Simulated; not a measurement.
# Zn2Br4, HSE06: a self-consistent calculation at fixed positions

Program: an electronic-structure code (development build), plane waves with its own PAW datasets. The cell is a known structure type with other elements put in, at an estimated volume. It was generated, and needn't be a real material.

## Input

Lengths are in Å, energies in eV and positions fractional. Keys for the starting density, mixing and convergence are left out.

```yaml
crystal:
  lattice:
    - [5.976054, 0.0, 0.0]
    - [0.0, 6.903909, 0.0]
    - [0.0, 0.0, 3.413461]
  atoms:
    - { symbol: Zn, position: [0.0, 0.0, 0.0] }
    - { symbol: Zn, position: [0.5, 0.5, 0.5] }
    - { symbol: Br, position: [0.1614, 0.3725, 0.0] }
    - { symbol: Br, position: [0.8386, 0.6275, 0.0] }
    - { symbol: Br, position: [0.6614, 0.1275, 0.5] }
    - { symbol: Br, position: [0.3386, 0.8725, 0.5] }
kpoints:
  mp_grid: { grid: [2, 2, 4], shift: [0, 0, 0] }
magnetization:
  spin_polarized: false
scf:
  occupations: { method: fermi_dirac }
hamiltonian:
  pseudopotentials: { kind: paw }
  xc: hse06
basis:
  ecutwfc: 420
```

## Result

The hybrid ran on the mesh above. Its free energy and density were then corrected to a 3×3×5 mesh, by adding the change that a PBE run showed between the two meshes.

- Free energy: -17779.3217 eV per cell, -2963.2203 eV per atom (its zero depends on the PAW datasets)
- Valence electrons: 52
- k-points at the start of the run: 12
- Spin: not polarised

Electrons near each atom are the smooth valence density's integral over a sphere (radii in Å: Zn 1.40, Br 1.40). The spheres may overlap, only waves up to 11 Å⁻¹ are summed, and the values aren't ionic charges.

| Atom | Electrons |
|---|---|
| Zn 1 | 10.72 |
| Zn 2 | 10.72 |
| Br 3 | 6.14 |
| Br 4 | 6.14 |
| Br 5 | 6.14 |
| Br 6 | 6.14 |

Long-wave Fourier components of the smooth valence density, as its integral over the cell times exp(-iG·r), in electrons:

| h k l | d, Å | Re | Im |
|---|---|---|---|
| 1 1 0 | 4.518 | 12.7 | 0.00 |
| 1 -1 0 | 4.518 | 12.7 | 0.00 |
| 0 2 0 | 3.452 | 17.3 | 0.00 |
| 0 1 1 | 3.060 | 8.79 | 0.00 |
| 0 1 -1 | 3.060 | 8.79 | 0.00 |
| 1 2 0 | 2.989 | 9.73 | 0.00 |
| 1 -2 0 | 2.989 | -9.73 | 0.00 |
| 2 0 0 | 2.988 | 11.4 | 0.00 |
| 1 0 1 | 2.964 | 22.4 | 0.00 |
| 1 0 -1 | 2.964 | 22.4 | 0.00 |
| 2 1 0 | 2.742 | -6.05 | 0.00 |
| 2 -1 0 | 2.742 | 6.05 | 0.00 |
| 1 1 1 | 2.724 | -5.73 | 0.00 |
| 1 1 -1 | 2.724 | -5.73 | 0.00 |

This state isn't known to be the ground state.
